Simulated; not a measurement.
# K4P4Na2In, a composed functional: a self-consistent calculation at fixed positions

Program: an electronic-structure code (development build), plane waves with its own PAW datasets. The cell is a crystal's, with a point defect. It was generated, and needn't be a real material.

## Input

Lengths are in Å, energies in eV and positions fractional. Keys for the starting density, mixing and convergence are left out.

```yaml
crystal:
  lattice:
    - [-0.045009, 0.090178, 6.667486]
    - [6.850825, 0.009568, -0.045155]
    - [3.458635, 7.651537, -3.254975]
  atoms:
    - { symbol: K, position: [0.841118, 0.38508, 0.675162] }
    - { symbol: K, position: [0.156116, 0.618435, 0.3633] }
    - { symbol: K, position: [0.686483, 0.020354, 0.377416] }
    - { symbol: K, position: [0.31368, 0.013369, 0.645052] }
    - { symbol: P, position: [0.540267, 0.667141, 0.183546] }
    - { symbol: P, position: [0.375586, 0.4257, 0.743538] }
    - { symbol: P, position: [0.9229, 0.827223, 0.778141] }
    - { symbol: P, position: [0.07848, 0.142724, 0.163833] }
    - { symbol: Na, position: [0.254175, 0.006634, 0.961913] }
    - { symbol: Na, position: [0.761635, 0.021298, 0.992083] }
    - { symbol: In, position: [0.727422, 0.468973, 0.992676] }
kpoints:
  mp_grid: { grid: [3, 3, 3], shift: [0.5, 0.5, 0.5] }
magnetization:
  spin_polarized: false
scf:
  occupations: { method: fermi_dirac }
  lower_state_search: "off"
hamiltonian:
  pseudopotentials: { kind: paw }
  xc: { exchange: rpbe, correlation: lda }
basis:
  ecutwfc: 420
```

## Result

- Free energy: -18013.0920 eV per cell, -1637.5538 eV per atom (its zero depends on the PAW datasets)
- Energy extrapolated to zero smearing: -18012.8923 eV per cell
- Valence electrons: 87
- k-points at the start of the run: 14
- Spin: not polarised

Electrons near each atom are the smooth valence density's integral over a sphere (radii in Å: K 1.40, P 1.39, Na 1.40, In 1.40). The spheres may overlap, only waves up to 11 Å⁻¹ are summed, and the values aren't ionic charges.

| Atom | Electrons |
|---|---|
| K 1 | 7.85 |
| K 2 | 7.86 |
| K 3 | 7.84 |
| K 4 | 7.84 |
| P 5 | 4.16 |
| P 6 | 4.29 |
| P 7 | 4.20 |
| P 8 | 4.27 |
| Na 9 | 8.38 |
| Na 10 | 8.40 |
| In 11 | 11.31 |

Long-wave Fourier components of the smooth valence density, as its integral over the cell times exp(-iG·r), in electrons:

| h k l | d, Å | Re | Im |
|---|---|---|---|
| 0 0 1 | 7.690 | 13.7 | 5.73 |
| 0 1 1 | 6.265 | 9.34 | -3.57 |
| 0 1 0 | 6.250 | 7.71 | -2.85 |
| 1 0 0 | 6.176 | 1.59 | 9.08 |
| 1 0 -1 | 6.057 | -2.04 | 10.2 |
| 1 -1 -1 | 4.809 | -5.21 | -10.0 |
| 1 1 0 | 4.745 | 4.27 | -9.04 |
| 1 0 1 | 4.117 | 0.43 | 10.7 |
| 0 1 2 | 4.111 | 0.31 | -0.02 |
| 1 -1 0 | 4.109 | -7.53 | -7.52 |
| 0 1 -1 | 4.098 | -3.11 | -2.79 |
| 1 1 1 | 4.077 | 16.0 | -14.5 |
| 1 -1 -2 | 4.047 | 3.13 | -1.53 |
| 1 0 -2 | 4.012 | -1.17 | 8.72 |

This state isn't known to be the ground state.
